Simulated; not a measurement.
# O4K2F2S2, a composed functional: a self-consistent calculation at fixed positions

Program: an electronic-structure code (development build), plane waves with its own PAW datasets. The cell is disordered. It was generated, and needn't be a real material.

## Input

Lengths are in Å, energies in eV and positions fractional. Keys for the starting density, mixing and convergence are left out.

```yaml
crystal:
  lattice:
    - [6.31814, -0.18614, 0.021028]
    - [0.633198, 5.168632, -1.27543]
    - [-0.119411, 0.3771, 5.595249]
  atoms:
    - { symbol: O, position: [0.82527, 0.671233, 0.638202] }
    - { symbol: O, position: [0.401587, 0.903695, 0.432655] }
    - { symbol: O, position: [0.727048, 0.666536, 0.967265] }
    - { symbol: O, position: [0.94886, 0.987375, 0.605778] }
    - { symbol: K, position: [0.428274, 0.431095, 0.627416] }
    - { symbol: K, position: [0.943195, 0.288599, 0.217532] }
    - { symbol: F, position: [0.293025, 0.60671, 0.192218] }
    - { symbol: F, position: [0.579201, 0.646004, 0.244821] }
    - { symbol: S, position: [0.533365, 0.03117, 0.972875] }
    - { symbol: S, position: [0.060235, 0.736521, 0.943877] }
kpoints:
  mp_grid: { grid: [3, 4, 3], shift: [0.5, 0.5, 0.5] }
magnetization:
  spin_polarized: false
scf:
  occupations: { method: fermi_dirac }
  lower_state_search: "off"
hamiltonian:
  pseudopotentials: { kind: paw }
  xc:
    exchange: { pbe: { weight: 1.0, kappa: 1.109, mu: 0.2336 } }
    correlation: pbe
basis:
  ecutwfc: 420
```

## Result

- Free energy: -8782.6856 eV per cell, -878.2686 eV per atom (its zero depends on the PAW datasets)
- Energy extrapolated to zero smearing: -8782.5123 eV per cell
- Valence electrons: 68
- k-points at the start of the run: 18
- Spin: not polarised

Electrons near each atom are the smooth valence density's integral over a sphere (radii in Å: O 0.95, K 1.40, F 0.96, S 1.32). The spheres may overlap, only waves up to 11 Å⁻¹ are summed, and the values aren't ionic charges.

| Atom | Electrons |
|---|---|
| O 1 | 5.25 |
| O 2 | 5.19 |
| O 3 | 5.27 |
| O 4 | 5.21 |
| K 5 | 7.83 |
| K 6 | 7.83 |
| F 7 | 6.57 |
| F 8 | 6.54 |
| S 9 | 4.83 |
| S 10 | 4.85 |

Long-wave Fourier components of the smooth valence density, as its integral over the cell times exp(-iG·r), in electrons:

| h k l | d, Å | Re | Im |
|---|---|---|---|
| 1 0 0 | 6.296 | -5.09 | 4.34 |
| 0 0 1 | 5.523 | 0.15 | -5.70 |
| 0 1 0 | 5.259 | -8.32 | 15.8 |
| 1 1 0 | 4.220 | 2.37 | -4.71 |
| 0 1 -1 | 4.190 | -3.28 | -1.99 |
| 1 0 -1 | 4.161 | 6.58 | -0.58 |
| 1 0 1 | 4.143 | -2.88 | 6.96 |
| 1 -1 0 | 3.874 | 7.70 | 5.30 |
| 1 1 -1 | 3.611 | 9.70 | 5.17 |
| 0 1 1 | 3.515 | -3.55 | 7.57 |
| 1 -1 1 | 3.377 | 8.75 | 10.8 |
| 2 0 0 | 3.148 | 8.09 | 12.0 |
| 1 1 1 | 3.144 | -18.1 | -3.89 |
| 1 -1 -1 | 3.000 | -19.0 | -8.86 |

This state isn't known to be the ground state.
